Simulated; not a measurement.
# Au5ZnS, BLYP: a self-consistent calculation at fixed positions

Program: an electronic-structure code (development build), plane waves with its own PAW datasets. The cell is a known structure type with other elements put in, at an estimated volume, with no exact symmetry. It was generated, and needn't be a real material.

## Input

Lengths are in Å, energies in eV and positions fractional. Keys for the starting density, mixing and convergence are left out.

```yaml
crystal:
  lattice:
    - [4.20470175, -0.00944638, 0.02987369]
    - [-0.00944638, 4.10293762, -0.02468545]
    - [0.05246891, -0.04335614, 7.24487729]
  atoms:
    - { symbol: Au, position: [0.497879, 0.999506, 0.738685] }
    - { symbol: Au, position: [0.013629, 0.518767, 0.744319] }
    - { symbol: Au, position: [0.495718, 0.996092, 0.290975] }
    - { symbol: Au, position: [0.995025, 0.483518, 0.281398] }
    - { symbol: Au, position: [0.017177, 0.97755, 0.995669] }
    - { symbol: Zn, position: [0.478455, 0.487216, 0.999628] }
    - { symbol: S, position: [0.978549, 0.013544, 0.505086] }
kpoints:
  mp_grid: { grid: [4, 5, 3], shift: [0.0, 0.0, 0.5] }
magnetization:
  spin_polarized: false
scf:
  occupations: { method: fermi_dirac }
  lower_state_search: "off"
hamiltonian:
  pseudopotentials: { kind: paw }
  xc: blyp
basis:
  ecutwfc: 420
```

## Result

- Free energy: -70113.7850 eV per cell, -10016.2550 eV per atom (its zero depends on the PAW datasets)
- Energy extrapolated to zero smearing: -70113.7422 eV per cell
- Valence electrons: 113
- k-points at the start of the run: 31
- Spin: not polarised

Electrons near each atom are the smooth valence density's integral over a sphere (radii in Å: Au 1.40, Zn 1.40, S 1.32). The spheres may overlap, only waves up to 11 Å⁻¹ are summed, and the values aren't ionic charges.

| Atom | Electrons |
|---|---|
| Au 1 | 17.90 |
| Au 2 | 17.93 |
| Au 3 | 17.84 |
| Au 4 | 17.85 |
| Au 5 | 17.93 |
| Zn 6 | 11.17 |
| S 7 | 5.39 |

Long-wave Fourier components of the smooth valence density, as its integral over the cell times exp(-iG·r), in electrons:

| h k l | d, Å | Re | Im |
|---|---|---|---|
| 0 0 1 | 7.244 | 13.6 | 1.51 |
| 1 0 0 | 4.204 | 8.65 | -3.78 |
| 0 1 0 | 4.103 | 8.63 | 1.55 |
| 1 0 1 | 3.659 | 3.70 | -2.86 |
| 0 0 2 | 3.622 | -25.0 | 9.54 |
| 1 0 -1 | 3.614 | 0.82 | -3.34 |
| 0 1 -1 | 3.588 | 2.27 | 0.93 |
| 0 1 1 | 3.552 | -3.12 | 2.18 |
| 1 -1 0 | 2.943 | -24.1 | -1.52 |
| 1 1 0 | 2.930 | -23.5 | 2.30 |
| 1 0 2 | 2.764 | 4.47 | -0.97 |
| 1 -1 1 | 2.744 | 23.4 | -2.98 |
| 0 1 -2 | 2.732 | 5.07 | -0.61 |
| 1 0 -2 | 2.725 | 4.30 | -0.94 |

This state isn't known to be the ground state.
